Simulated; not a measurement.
# Rb2PtCl6, a composed functional: a self-consistent calculation at fixed positions

Program: an electronic-structure code (development build), plane waves with its own PAW datasets. The cell matches entry 1010398 of the Crystallography Open Database, at 0.981 times its volume per atom.

## Input

Lengths are in Å, energies in eV and positions fractional. Keys for the starting density, mixing and convergence are left out.

```yaml
crystal:
  lattice:
    - [0.0, 4.90973056, 4.90973056]
    - [4.90973056, 0.0, 4.90973056]
    - [4.90973056, 4.90973056, 0.0]
  atoms:
    - { symbol: Rb, position: [0.25, 0.25, 0.25] }
    - { symbol: Rb, position: [0.75, 0.75, 0.75] }
    - { symbol: Pt, position: [0.0, 0.0, 0.0] }
    - { symbol: Cl, position: [0.76, 0.24, 0.24] }
    - { symbol: Cl, position: [0.24, 0.76, 0.24] }
    - { symbol: Cl, position: [0.24, 0.76, 0.76] }
    - { symbol: Cl, position: [0.76, 0.24, 0.76] }
    - { symbol: Cl, position: [0.24, 0.24, 0.76] }
    - { symbol: Cl, position: [0.76, 0.76, 0.24] }
kpoints:
  mp_grid: { grid: [3, 3, 3], shift: [0.0, 0.0, 0.0] }
magnetization:
  spin_polarized: false
scf:
  occupations: { method: fermi_dirac, width: 0.1423 }
  lower_state_search: "off"
hamiltonian:
  pseudopotentials: { kind: paw }
  xc: { exchange: { b88: 0.6, slater: 0.4 }, correlation: lda }
basis:
  ecutwfc: 420
```

## Result

- Free energy: -25496.1998 eV per cell, -2832.9111 eV per atom (its zero depends on the PAW datasets)
- Energy extrapolated to zero smearing: -25496.1974 eV per cell
- Valence electrons: 78
- k-points at the start of the run: 4
- Spin: not polarised

Electrons near each atom are the smooth valence density's integral over a sphere (radii in Å: Rb 1.40, Pt 1.40, Cl 1.28). The spheres may overlap, only waves up to 11 Å⁻¹ are summed, and the values aren't ionic charges.

| Atom | Electrons |
|---|---|
| Rb 1 | 7.45 |
| Rb 2 | 7.45 |
| Pt 3 | 17.07 |
| Cl 4 | 6.22 |
| Cl 5 | 6.22 |
| Cl 6 | 6.22 |
| Cl 7 | 6.22 |
| Cl 8 | 6.22 |
| Cl 9 | 6.22 |

Long-wave Fourier components of the smooth valence density, as its integral over the cell times exp(-iG·r), in electrons:

| h k l | d, Å | Re | Im |
|---|---|---|---|
| 0 1 0 | 5.669 | 17.5 | 0.00 |
| 1 0 0 | 5.669 | 17.5 | 0.00 |
| 1 1 1 | 5.669 | 17.5 | 0.00 |
| 0 0 1 | 5.669 | 17.5 | 0.00 |
| 0 1 1 | 4.910 | 12.5 | 0.00 |
| 1 0 1 | 4.910 | 12.5 | 0.00 |
| 1 1 0 | 4.910 | 12.5 | 0.00 |
| 1 -1 0 | 3.472 | 13.5 | 0.00 |
| 1 2 1 | 3.472 | 13.5 | 0.00 |
| 2 1 1 | 3.472 | 13.5 | 0.00 |
| 0 1 -1 | 3.472 | 13.5 | 0.00 |
| 1 0 -1 | 3.472 | 13.5 | 0.00 |
| 1 1 2 | 3.472 | 13.5 | 0.00 |
| 0 2 1 | 2.961 | 10.2 | 0.00 |

This state isn't known to be the ground state.
